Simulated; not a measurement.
# Si2Mo2CeC, r2SCAN: a self-consistent calculation at fixed positions

Program: an electronic-structure code (development build), plane waves with its own PAW datasets. The cell is a known structure type with other elements put in, at an estimated volume. It was generated, and needn't be a real material.

## Input

Lengths are in Å, energies in eV and positions fractional. Keys for the starting density, mixing and convergence are left out.

```yaml
crystal:
  lattice:
    - [4.207061, 0.0, 0.0]
    - [0.0, 4.207061, 0.0]
    - [0.0, 0.0, 5.40052]
  atoms:
    - { symbol: Si, position: [0.5, 0.5, 0.2788] }
    - { symbol: Si, position: [0.5, 0.5, 0.7212] }
    - { symbol: Mo, position: [0.0, 0.5, 0.0] }
    - { symbol: Mo, position: [0.5, 0.0, 0.0] }
    - { symbol: Ce, position: [0.0, 0.0, 0.5] }
    - { symbol: C, position: [0.0, 0.0, 0.0] }
kpoints:
  mp_grid: { grid: [4, 4, 4], shift: [0.0, 0.0, 0.0] }
magnetization:
  spin_polarized: false
scf:
  occupations: { method: fermi_dirac }
  lower_state_search: standard
hamiltonian:
  pseudopotentials: { kind: paw }
  xc: r2scan
basis:
  ecutwfc: 500
```

## Result

- Free energy: -18057.9250 eV per cell, -3009.6542 eV per atom (its zero depends on the PAW datasets)
- Energy extrapolated to zero smearing: -18057.8443 eV per cell
- Valence electrons: 52
- k-points at the start of the run: 18
- Spin: not polarised

Electrons near each atom are the smooth valence density's integral over a sphere (radii in Å: Si 1.40, Mo 1.40, Ce 1.40, C 1.06). The spheres may overlap, only waves up to 11 Å⁻¹ are summed, and the values aren't ionic charges.

| Atom | Electrons |
|---|---|
| Si 1 | 3.68 |
| Si 2 | 3.68 |
| Mo 3 | 13.01 |
| Mo 4 | 13.01 |
| Ce 5 | 9.32 |
| C 6 | 4.00 |

Long-wave Fourier components of the smooth valence density, as its integral over the cell times exp(-iG·r), in electrons:

| h k l | d, Å | Re | Im |
|---|---|---|---|
| 0 0 1 | 5.401 | 16.7 | 0.00 |
| 0 1 0 | 4.207 | 5.87 | 0.00 |
| 1 0 0 | 4.207 | 5.87 | 0.00 |
| 0 1 1 | 3.319 | -2.23 | 0.00 |
| 0 1 -1 | 3.319 | -2.23 | 0.00 |
| 1 0 1 | 3.319 | -2.23 | 0.00 |
| 1 0 -1 | 3.319 | -2.23 | 0.00 |
| 1 1 0 | 2.975 | -6.41 | 0.00 |
| 1 -1 0 | 2.975 | -6.41 | 0.00 |
| 0 0 2 | 2.700 | 17.9 | 0.00 |
| 1 1 1 | 2.606 | -14.7 | 0.00 |
| 1 1 -1 | 2.606 | -14.7 | 0.00 |
| 1 -1 1 | 2.606 | -14.7 | 0.00 |
| 1 -1 -1 | 2.606 | -14.7 | 0.00 |

This state isn't known to be the ground state.
